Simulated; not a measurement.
# TmGe2Al2, r2SCAN: a self-consistent calculation at fixed positions

Program: an electronic-structure code (development build), plane waves with its own PAW datasets. The cell is a known structure type with other elements put in, then strained and with its atoms displaced. It was generated, and needn't be a real material.

## Input

Lengths are in Å, energies in eV and positions fractional. Keys for the starting density, mixing and convergence are left out.

```yaml
crystal:
  lattice:
    - [2.159326, 3.682549, -0.058455]
    - [-2.156194, 3.680741, 0.037423]
    - [-0.161865, -0.0205, 7.294365]
  atoms:
    - { symbol: Tm, position: [0.043217, 0.937487, 0.983187] }
    - { symbol: Ge, position: [0.230616, 0.396187, 0.763071] }
    - { symbol: Ge, position: [0.68288, 0.660488, 0.275103] }
    - { symbol: Al, position: [0.280151, 0.383605, 0.372194] }
    - { symbol: Al, position: [0.676548, 0.62838, 0.623249] }
kpoints:
  mp_grid: { grid: [5, 5, 3], shift: [0.0, 0.5, 0.5] }
magnetization:
  spin_polarized: false
scf:
  occupations: { method: methfessel_paxton, width: 0.0159 }
hamiltonian:
  pseudopotentials: { kind: paw }
  xc: r2scan
basis:
  ecutwfc: 500
```

## Result

- Free energy: -22609.4083 eV per cell, -4521.8817 eV per atom (its zero depends on the PAW datasets)
- Energy extrapolated to zero smearing: -22609.4082 eV per cell
- Valence electrons: 57
- k-points at the start of the run: 38
- Spin: not polarised

Electrons near each atom are the smooth valence density's integral over a sphere (radii in Å: Tm 1.40, Ge 1.40, Al 1.40). The spheres may overlap, only waves up to 11 Å⁻¹ are summed, and the values aren't ionic charges.

| Atom | Electrons |
|---|---|
| Tm 1 | 20.88 |
| Ge 2 | 13.24 |
| Ge 3 | 13.19 |
| Al 4 | 2.01 |
| Al 5 | 2.09 |

Long-wave Fourier components of the smooth valence density, as its integral over the cell times exp(-iG·r), in electrons:

| h k l | d, Å | Re | Im |
|---|---|---|---|
| 0 0 1 | 7.289 | 16.9 | 2.33 |
| 1 0 0 | 3.722 | 13.2 | -5.72 |
| 0 1 0 | 3.720 | 0.36 | 9.42 |
| 1 1 0 | 3.682 | 2.97 | 0.78 |
| 0 0 2 | 3.644 | -3.94 | 8.81 |
| 1 0 -1 | 3.372 | -2.06 | -13.9 |
| 0 1 1 | 3.362 | 29.9 | 3.37 |
| 1 1 -1 | 3.294 | 32.2 | 3.73 |
| 1 1 1 | 3.279 | 1.94 | 4.29 |
| 0 1 -1 | 3.267 | 2.64 | 5.48 |
| 1 0 1 | 3.261 | 35.8 | 0.25 |
| 1 0 -2 | 2.659 | 16.1 | -4.89 |
| 0 1 2 | 2.651 | 22.5 | 3.76 |
| 1 1 -2 | 2.597 | 24.3 | 2.02 |

This state isn't known to be the ground state.
